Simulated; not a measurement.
# Se4Ga2Cd, r2SCAN: a self-consistent calculation at fixed positions

Program: an electronic-structure code (development build), plane waves with its own PAW datasets. The cell matches entry 1537373 of the Crystallography Open Database, at 1.028 times its volume per atom.

## Input

Lengths are in Å, energies in eV and positions fractional. Keys for the starting density, mixing and convergence are left out.

```yaml
crystal:
  lattice:
    - [0.0, 5.795917, 0.0]
    - [5.795917, 0.0, 0.0]
    - [2.897958, 2.897958, -5.414434]
  atoms:
    - { symbol: Se, position: [0.39, 0.38, 0.74] }
    - { symbol: Se, position: [0.62, 0.13, 0.26] }
    - { symbol: Se, position: [0.87, 0.88, 0.74] }
    - { symbol: Se, position: [0.12, 0.61, 0.26] }
    - { symbol: Ga, position: [0.75, 0.25, 0.5] }
    - { symbol: Ga, position: [0.5, 0.5, 0.0] }
    - { symbol: Cd, position: [0.0, 0.0, 0.0] }
kpoints:
  mp_grid: { grid: [4, 4, 4], shift: [0.0, 0.0, 0.5] }
magnetization:
  spin_polarized: false
scf:
  occupations: { method: fermi_dirac }
  lower_state_search: "off"
hamiltonian:
  pseudopotentials: { kind: paw }
  xc: r2scan
basis:
  ecutwfc: 500
```

## Result

- Free energy: -37766.1129 eV per cell, -5395.1590 eV per atom (its zero depends on the PAW datasets)
- Energy extrapolated to zero smearing: -37766.1129 eV per cell
- Valence electrons: 110
- k-points at the start of the run: 12
- Spin: not polarised

Electrons near each atom are the smooth valence density's integral over a sphere (radii in Å: Se 1.40, Ga 1.40, Cd 1.40). The spheres may overlap, only waves up to 11 Å⁻¹ are summed, and the values aren't ionic charges.

| Atom | Electrons |
|---|---|
| Se 1 | 15.13 |
| Se 2 | 15.13 |
| Se 3 | 15.13 |
| Se 4 | 15.13 |
| Ga 5 | 12.18 |
| Ga 6 | 12.01 |
| Cd 7 | 18.91 |

Long-wave Fourier components of the smooth valence density, as its integral over the cell times exp(-iG·r), in electrons:

| h k l | d, Å | Re | Im |
|---|---|---|---|
| 0 0 1 | 5.414 | 13.8 | 0.00 |
| 0 1 0 | 5.110 | 4.79 | -12.3 |
| 0 1 1 | 5.110 | 4.79 | 12.3 |
| 1 0 0 | 5.110 | 4.79 | 12.3 |
| 1 0 1 | 5.110 | 4.79 | -12.3 |
| 1 -1 0 | 4.098 | 15.7 | 0.00 |
| 1 1 1 | 4.098 | 15.7 | 0.00 |
| 1 -1 1 | 3.268 | 33.1 | 45.9 |
| 1 -1 -1 | 3.268 | 33.1 | -45.9 |
| 1 1 0 | 3.268 | 33.1 | 45.9 |
| 1 1 2 | 3.268 | 33.1 | -45.9 |
| 0 1 2 | 3.064 | 5.64 | -8.07 |
| 1 0 2 | 3.064 | 5.64 | 8.07 |
| 0 1 -1 | 3.064 | 5.64 | 8.07 |

This state isn't known to be the ground state.
